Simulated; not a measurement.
# Se4In2Zn, PBE: a self-consistent calculation at fixed positions

Program: an electronic-structure code (development build), plane waves with its own PAW datasets. The cell matches entry 1537376 of the Crystallography Open Database, at 1.009 times its volume per atom.

## Input

Lengths are in Å, energies in eV and positions fractional. Keys for the starting density, mixing and convergence are left out.

```yaml
crystal:
  lattice:
    - [0.0, 5.728663, 0.0]
    - [5.728663, 0.0, 0.0]
    - [2.864332, 2.864332, -5.72766]
  atoms:
    - { symbol: Se, position: [0.35, 0.39, 0.74] }
    - { symbol: Se, position: [0.61, 0.09, 0.26] }
    - { symbol: Se, position: [0.91, 0.87, 0.74] }
    - { symbol: Se, position: [0.13, 0.65, 0.26] }
    - { symbol: In, position: [0.75, 0.25, 0.5] }
    - { symbol: Zn, position: [0.0, 0.0, 0.0] }
    - { symbol: In, position: [0.5, 0.5, 0.0] }
kpoints:
  mp_grid: { grid: [4, 4, 3], shift: [0.5, 0.5, 0.0] }
magnetization:
  spin_polarized: false
scf:
  occupations: { method: fermi_dirac }
  lower_state_search: "off"
hamiltonian:
  pseudopotentials: { kind: paw }
  xc: pbe
basis:
  ecutwfc: 420
```

## Result

- Free energy: -36395.1319 eV per cell, -5199.3046 eV per atom (its zero depends on the PAW datasets)
- Energy extrapolated to zero smearing: -36395.1319 eV per cell
- Valence electrons: 102
- k-points at the start of the run: 24
- Spin: not polarised

Electrons near each atom are the smooth valence density's integral over a sphere (radii in Å: Se 1.40, In 1.40, Zn 1.40). The spheres may overlap, only waves up to 11 Å⁻¹ are summed, and the values aren't ionic charges.

| Atom | Electrons |
|---|---|
| Se 1 | 15.05 |
| Se 2 | 15.05 |
| Se 3 | 15.05 |
| Se 4 | 15.05 |
| In 5 | 11.54 |
| Zn 6 | 11.33 |
| In 7 | 11.52 |

Long-wave Fourier components of the smooth valence density, as its integral over the cell times exp(-iG·r), in electrons:

| h k l | d, Å | Re | Im |
|---|---|---|---|
| 0 0 1 | 5.728 | 7.04 | 0.00 |
| 0 1 0 | 5.124 | 2.34 | -5.29 |
| 0 1 1 | 5.124 | 2.34 | 5.29 |
| 1 0 0 | 5.124 | 2.34 | 5.29 |
| 1 0 1 | 5.124 | 2.34 | -5.29 |
| 1 -1 0 | 4.051 | 8.91 | 0.00 |
| 1 1 1 | 4.051 | 8.91 | 0.00 |
| 1 1 2 | 3.307 | 25.2 | -45.3 |
| 1 1 0 | 3.307 | 25.2 | 45.3 |
| 1 -1 1 | 3.307 | 25.2 | 45.3 |
| 1 -1 -1 | 3.307 | 25.2 | -45.3 |
| 0 1 2 | 3.177 | -1.36 | -11.3 |
| 0 1 -1 | 3.177 | -1.36 | 11.3 |
| 1 0 2 | 3.177 | -1.36 | 11.3 |

This state isn't known to be the ground state.
